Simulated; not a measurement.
# ITmO4Bi2, a composed functional: a self-consistent calculation at fixed positions

Program: an electronic-structure code (development build), plane waves with its own PAW datasets. The cell is disordered. It was generated, and needn't be a real material.

## Input

Lengths are in Å, energies in eV and positions fractional. Keys for the starting density, mixing and convergence are left out.

```yaml
crystal:
  lattice:
    - [5.291397, 0.166157, 0.314302]
    - [-1.013171, 6.549265, -0.544022]
    - [1.412158, 0.535327, 4.264199]
  symmetry: { detect: false, time_reversal: true }
  atoms:
    - { symbol: I, position: [0.130947, 0.144139, 0.324506] }
    - { symbol: Tm, position: [0.441694, 0.430816, 0.69332], spin: 2.0 }
    - { symbol: O, position: [0.63457, 0.263778, 0.108553] }
    - { symbol: O, position: [0.389955, 0.653404, 0.218522] }
    - { symbol: O, position: [0.149835, 0.749791, 0.605898] }
    - { symbol: O, position: [0.915133, 0.436162, 0.779417] }
    - { symbol: Bi, position: [0.955398, 0.728644, 0.187761] }
    - { symbol: Bi, position: [0.650214, 0.937516, 0.843829] }
kpoints:
  mp_grid: { grid: [4, 3, 4], shift: [0.0, 0.0, 0.5] }
magnetization:
  spin_polarized: true
scf:
  occupations: { method: gaussian, width: 0.1233 }
  lower_state_search: standard
hamiltonian:
  pseudopotentials: { kind: paw }
  xc:
    exchange: { pbe: { weight: 1.0, kappa: 1.294, mu: 0.1411 } }
    correlation: { pbesol: 1.0 }
basis:
  ecutwfc: 420
```

## Result

- Free energy: -47080.3824 eV per cell, -5885.0478 eV per atom (its zero depends on the PAW datasets)
- Energy extrapolated to zero smearing: -47080.3269 eV per cell
- Valence electrons: 94
- k-points at the start of the run: 24
- Spin: collinear
- Total spin moment of the cell: about 1.4 μB

Electrons near each atom are the smooth valence density's integral over a sphere (radii in Å: I 1.40, Tm 1.40, O 0.95, Bi 1.40). The spheres may overlap, only waves up to 11 Å⁻¹ are summed, and the values aren't ionic charges. The spin moments are the program's own, from other spheres that don't overlap.

| Atom | Electrons | Spin moment, μB |
|---|---|---|
| I 1 | 15.15 | 0.00 |
| Tm 2 | 20.66 | 1.36 |
| O 3 | 5.41 | 0.01 |
| O 4 | 5.46 | 0.02 |
| O 5 | 5.41 | 0.01 |
| O 6 | 5.36 | 0.01 |
| Bi 7 | 12.72 | 0.00 |
| Bi 8 | 12.77 | 0.00 |

Long-wave Fourier components of the smooth valence density, as its integral over the cell times exp(-iG·r), in electrons:

| h k l | d, Å | Re | Im |
|---|---|---|---|
| 0 1 0 | 6.591 | -8.43 | -0.49 |
| 1 0 0 | 4.881 | -4.40 | -5.55 |
| 1 -1 0 | 4.198 | 16.8 | -2.63 |
| 0 0 1 | 4.197 | -0.46 | 4.82 |
| 1 0 1 | 4.006 | -9.44 | -6.94 |
| 1 1 0 | 3.696 | 8.11 | 15.0 |
| 0 1 1 | 3.609 | 8.67 | -9.21 |
| 1 -1 1 | 3.532 | -21.0 | -0.01 |
| 0 1 -1 | 3.475 | 0.88 | 18.7 |
| 1 1 1 | 3.323 | -23.0 | 7.61 |
| 0 2 0 | 3.295 | -1.64 | 5.74 |
| 1 -2 0 | 2.916 | -5.91 | 20.6 |
| 1 0 -1 | 2.720 | 2.82 | 32.0 |
| 0 2 1 | 2.646 | -31.9 | 27.2 |

This state isn't known to be the ground state. An open f shell has many self-consistent states, and a run often ends in a higher one.
